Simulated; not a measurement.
# H6Sr2Ru, PBE: a self-consistent calculation at fixed positions

Program: an electronic-structure code (development build), plane waves with its own PAW datasets. The cell is a crystal's, with a point defect. It was generated, and needn't be a real material.

## Input

Lengths are in Å, energies in eV and positions fractional. Keys for the starting density, mixing and convergence are left out.

```yaml
crystal:
  lattice:
    - [0.030159, 3.841029, 3.837838]
    - [3.88575, -0.008502, 3.876499]
    - [3.890283, 3.884223, -0.013034]
  atoms:
    - { symbol: H, position: [0.992376, 0.975368, 0.025979] }
    - { symbol: Sr, position: [0.224418, 0.261697, 0.288319] }
    - { symbol: Sr, position: [0.74747, 0.746982, 0.75054] }
    - { symbol: H, position: [0.770694, 0.229856, 0.214423] }
    - { symbol: H, position: [0.212989, 0.763387, 0.223775] }
    - { symbol: H, position: [0.233443, 0.771551, 0.777266] }
    - { symbol: H, position: [0.766528, 0.217831, 0.765516] }
    - { symbol: H, position: [0.218066, 0.235953, 0.781598] }
    - { symbol: Ru, position: [0.762576, 0.782035, 0.237737] }
kpoints:
  mp_grid: { grid: [4, 4, 4], shift: [0.0, 0.0, 0.0] }
magnetization:
  spin_polarized: false
scf:
  occupations: { method: gaussian, width: 0.0287 }
  lower_state_search: "off"
hamiltonian:
  pseudopotentials: { kind: paw }
  xc: pbe
basis:
  ecutwfc: 420
```

## Result

- Free energy: -13057.8942 eV per cell, -1450.8771 eV per atom (its zero depends on the PAW datasets)
- Energy extrapolated to zero smearing: -13057.8937 eV per cell
- Valence electrons: 42
- k-points at the start of the run: 36
- Spin: not polarised

Electrons near each atom are the smooth valence density's integral over a sphere (radii in Å: H 0.66, Sr 1.40, Ru 1.40). The spheres may overlap, only waves up to 11 Å⁻¹ are summed, and the values aren't ionic charges.

| Atom | Electrons |
|---|---|
| H 1 | 0.62 |
| Sr 2 | 8.17 |
| Sr 3 | 8.16 |
| H 4 | 0.54 |
| H 5 | 0.55 |
| H 6 | 0.54 |
| H 7 | 0.55 |
| H 8 | 0.61 |
| Ru 9 | 15.16 |

Long-wave Fourier components of the smooth valence density, as its integral over the cell times exp(-iG·r), in electrons:

| h k l | d, Å | Re | Im |
|---|---|---|---|
| 0 0 1 | 4.489 | 0.89 | -11.5 |
| 0 1 0 | 4.482 | 3.21 | 11.5 |
| 1 1 1 | 4.469 | 5.29 | 11.4 |
| 1 0 0 | 4.423 | 3.39 | 11.7 |
| 0 1 1 | 3.873 | 1.78 | 0.32 |
| 1 0 1 | 3.866 | 1.61 | 0.16 |
| 1 1 0 | 3.863 | -20.2 | 2.68 |
| 0 1 -1 | 2.751 | -0.37 | 3.22 |
| 1 1 2 | 2.749 | 15.6 | -3.06 |
| 1 2 1 | 2.744 | -0.03 | 3.17 |
| 1 0 -1 | 2.726 | -0.83 | 3.10 |
| 1 -1 0 | 2.724 | 15.6 | 2.02 |
| 2 1 1 | 2.715 | -0.25 | 2.39 |
| 1 0 2 | 2.345 | 2.01 | -7.02 |

This state isn't known to be the ground state.
